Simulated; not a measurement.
# Pd2H8Rb4, r2SCAN: a self-consistent calculation at fixed positions

Program: an electronic-structure code (development build), plane waves with its own PAW datasets. The cell matches entry 1539873 of the Crystallography Open Database, at 1.047 times its volume per atom.

## Input

Lengths are in Å, energies in eV and positions fractional. Keys for the starting density, mixing and convergence are left out.

```yaml
crystal:
  lattice:
    - [5.917025, 0.0, 0.0]
    - [0.0, 5.917025, 0.0]
    - [0.0, 0.0, 8.626244]
  atoms:
    - { symbol: Pd, position: [0.0, 0.0, 0.0] }
    - { symbol: Pd, position: [0.5, 0.5, 0.5] }
    - { symbol: H, position: [0.2023, 0.2023, 0.0] }
    - { symbol: H, position: [0.2977, 0.7023, 0.5] }
    - { symbol: H, position: [0.7977, 0.7977, 0.0] }
    - { symbol: H, position: [0.7023, 0.2977, 0.5] }
    - { symbol: H, position: [0.0, 0.0, 0.1971] }
    - { symbol: H, position: [0.5, 0.5, 0.6971] }
    - { symbol: H, position: [0.5, 0.5, 0.3029] }
    - { symbol: H, position: [0.0, 0.0, 0.8029] }
    - { symbol: Rb, position: [0.0, 0.5, 0.25] }
    - { symbol: Rb, position: [0.0, 0.5, 0.75] }
    - { symbol: Rb, position: [0.5, 0.0, 0.25] }
    - { symbol: Rb, position: [0.5, 0.0, 0.75] }
kpoints:
  mp_grid: { grid: [3, 3, 2], shift: [0.0, 0.0, 0.5] }
magnetization:
  spin_polarized: false
scf:
  occupations: { method: cold, width: 0.0296 }
  lower_state_search: "off"
hamiltonian:
  pseudopotentials: { kind: paw }
  xc: r2scan
basis:
  ecutwfc: 500
```

## Result

- Free energy: -27215.7508 eV per cell, -1943.9822 eV per atom (its zero depends on the PAW datasets)
- Energy extrapolated to zero smearing: -27215.7508 eV per cell
- Valence electrons: 80
- k-points at the start of the run: 3
- Spin: not polarised

Electrons near each atom are the smooth valence density's integral over a sphere (radii in Å: Pd 1.40, H 0.66, Rb 1.40). The spheres may overlap, only waves up to 11 Å⁻¹ are summed, and the values aren't ionic charges.

| Atom | Electrons |
|---|---|
| Pd 1 | 17.56 |
| Pd 2 | 17.56 |
| H 3 | 0.66 |
| H 4 | 0.66 |
| H 5 | 0.66 |
| H 6 | 0.66 |
| H 7 | 0.66 |
| H 8 | 0.66 |
| H 9 | 0.66 |
| H 10 | 0.66 |
| Rb 11 | 7.46 |
| Rb 12 | 7.46 |
| Rb 13 | 7.46 |
| Rb 14 | 7.46 |

Long-wave Fourier components of the smooth valence density, as its integral over the cell times exp(-iG·r), in electrons:

| h k l | d, Å | Re | Im |
|---|---|---|---|
| 0 1 1 | 4.879 | 32.8 | 0.00 |
| 0 1 -1 | 4.879 | 32.8 | 0.00 |
| 1 0 1 | 4.879 | 32.8 | 0.00 |
| 1 0 -1 | 4.879 | 32.8 | 0.00 |
| 0 0 2 | 4.313 | 5.90 | 0.00 |
| 1 1 0 | 4.184 | 9.33 | 0.00 |
| 1 -1 0 | 4.184 | 9.33 | 0.00 |
| 1 1 1 | 3.764 | -3.26 | 0.00 |
| 1 1 -1 | 3.764 | -3.26 | 0.00 |
| 1 -1 1 | 3.764 | 3.26 | 0.00 |
| 1 -1 -1 | 3.764 | 3.26 | 0.00 |
| 1 1 2 | 3.003 | 37.9 | 0.00 |
| 1 1 -2 | 3.003 | 37.9 | 0.00 |
| 1 -1 2 | 3.003 | 37.9 | 0.00 |

This state isn't known to be the ground state.
